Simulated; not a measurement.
# LaCo2B2, PBE: a self-consistent calculation at fixed positions

Program: an electronic-structure code (development build), plane waves with its own PAW datasets. The cell matches entry 1510997 of the Crystallography Open Database, at 1.046 times its volume per atom.

## Input

Lengths are in Å, energies in eV and positions fractional. Keys for the starting density, mixing and convergence are left out.

```yaml
crystal:
  lattice:
    - [0.0, 3.672784, 0.0]
    - [3.672784, 0.0, 0.0]
    - [1.836392, 1.836392, -5.188039]
  atoms:
    - { symbol: La, position: [0.0, 0.0, 0.0] }
    - { symbol: Co, position: [0.75, 0.25, 0.5] }
    - { symbol: Co, position: [0.25, 0.75, 0.5] }
    - { symbol: B, position: [0.375, 0.375, 0.25] }
    - { symbol: B, position: [0.625, 0.625, 0.75] }
kpoints:
  mp_grid: { grid: [5, 5, 4], shift: [0.0, 0.0, 0.5] }
magnetization:
  spin_polarized: false
scf:
  occupations: { method: methfessel_paxton, width: 0.0539 }
  lower_state_search: "off"
hamiltonian:
  pseudopotentials: { kind: paw }
  xc: pbe
basis:
  ecutwfc: 420
```

## Result

- Free energy: -16814.9484 eV per cell, -3362.9897 eV per atom (its zero depends on the PAW datasets)
- Energy extrapolated to zero smearing: -16814.9485 eV per cell
- Valence electrons: 51
- k-points at the start of the run: 30
- Spin: not polarised

Electrons near each atom are the smooth valence density's integral over a sphere (radii in Å: La 1.40, Co 1.39, B 1.15). The spheres may overlap, only waves up to 11 Å⁻¹ are summed, and the values aren't ionic charges.

| Atom | Electrons |
|---|---|
| La 1 | 8.33 |
| Co 2 | 16.82 |
| Co 3 | 16.82 |
| B 4 | 2.58 |
| B 5 | 2.58 |

Long-wave Fourier components of the smooth valence density, as its integral over the cell times exp(-iG·r), in electrons:

| h k l | d, Å | Re | Im |
|---|---|---|---|
| 0 0 1 | 5.188 | -22.9 | 0.00 |
| 0 1 0 | 3.462 | 2.66 | 0.00 |
| 0 1 1 | 3.462 | 2.66 | 0.00 |
| 1 0 0 | 3.462 | 2.66 | 0.00 |
| 1 0 1 | 3.462 | 2.66 | 0.00 |
| 1 1 1 | 2.597 | -18.1 | 0.00 |
| 1 -1 0 | 2.597 | -18.1 | 0.00 |
| 0 0 2 | 2.594 | 24.0 | 0.00 |
| 0 1 2 | 2.518 | 4.15 | 0.00 |
| 0 1 -1 | 2.518 | 4.15 | 0.00 |
| 1 0 2 | 2.518 | 4.15 | 0.00 |
| 1 0 -1 | 2.518 | 4.15 | 0.00 |
| 1 1 0 | 2.322 | 23.8 | 0.00 |
| 1 1 2 | 2.322 | 23.8 | 0.00 |

This state isn't known to be the ground state.
